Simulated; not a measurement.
# O2F4Sn4, a composed functional: a self-consistent calculation at fixed positions

Program: an electronic-structure code (development build), plane waves with its own PAW datasets. The cell is strained, with displaced atoms. It was generated, and needn't be a real material.

## Input

Lengths are in Å, energies in eV and positions fractional. Keys for the starting density, mixing and convergence are left out.

```yaml
crystal:
  lattice:
    - [4.680311, 4.061125, 0.013374]
    - [4.71342, -4.099235, 0.005132]
    - [0.694717, -0.007988, -5.040416]
  atoms:
    - { symbol: O, position: [0.384956, 0.376265, 0.656086] }
    - { symbol: O, position: [0.584958, 0.604773, 0.30176] }
    - { symbol: F, position: [0.823628, 0.53643, 0.839612] }
    - { symbol: F, position: [0.491645, 0.170863, 0.156145] }
    - { symbol: F, position: [0.133587, 0.547458, 0.205562] }
    - { symbol: F, position: [0.495019, 0.854542, 0.805961] }
    - { symbol: Sn, position: [0.257909, 0.698626, 0.498424] }
    - { symbol: Sn, position: [0.70918, 0.27509, 0.504901] }
    - { symbol: Sn, position: [0.218852, 0.202066, 0.976316] }
    - { symbol: Sn, position: [0.772051, 0.756923, 0.026828] }
kpoints:
  mp_grid: { grid: [3, 3, 4], shift: [0.0, 0.5, 0.5] }
magnetization:
  spin_polarized: false
scf:
  occupations: { method: fermi_dirac, width: 0.0638 }
  lower_state_search: "off"
hamiltonian:
  pseudopotentials: { kind: paw }
  xc: { exchange: r2scan, correlation: pbe }
basis:
  ecutwfc: 500
```

## Result

- Free energy: -28530.2346 eV per cell, -2853.0235 eV per atom (its zero depends on the PAW datasets)
- Energy extrapolated to zero smearing: -28530.2346 eV per cell
- Valence electrons: 96
- k-points at the start of the run: 18
- Spin: not polarised

Electrons near each atom are the smooth valence density's integral over a sphere (radii in Å: O 0.95, F 0.96, Sn 1.40). The spheres may overlap, only waves up to 11 Å⁻¹ are summed, and the values aren't ionic charges.

| Atom | Electrons |
|---|---|
| O 1 | 5.74 |
| O 2 | 5.75 |
| F 3 | 6.91 |
| F 4 | 6.77 |
| F 5 | 6.75 |
| F 6 | 6.74 |
| Sn 7 | 12.10 |
| Sn 8 | 11.97 |
| Sn 9 | 12.15 |
| Sn 10 | 13.00 |

Long-wave Fourier components of the smooth valence density, as its integral over the cell times exp(-iG·r), in electrons:

| h k l | d, Å | Re | Im |
|---|---|---|---|
| 0 1 0 | 6.160 | -15.5 | 2.60 |
| 1 0 0 | 6.113 | -14.6 | -0.62 |
| 0 0 1 | 5.042 | 6.07 | -0.72 |
| 1 1 0 | 4.654 | -10.2 | 2.37 |
| 0 1 1 | 4.087 | 10.6 | 4.63 |
| 1 -1 0 | 4.080 | -1.15 | -5.51 |
| 1 0 1 | 4.067 | 5.93 | 1.69 |
| 0 1 -1 | 3.739 | 8.33 | -1.15 |
| 1 0 -1 | 3.733 | 7.73 | 4.23 |
| 1 1 1 | 3.675 | -31.6 | -9.50 |
| 1 1 -1 | 3.211 | -48.2 | -4.25 |
| 1 -1 -1 | 3.175 | 23.6 | -5.99 |
| 1 -1 1 | 3.168 | 23.6 | -3.52 |
| 0 2 0 | 3.080 | -23.1 | -10.9 |

This state isn't known to be the ground state.
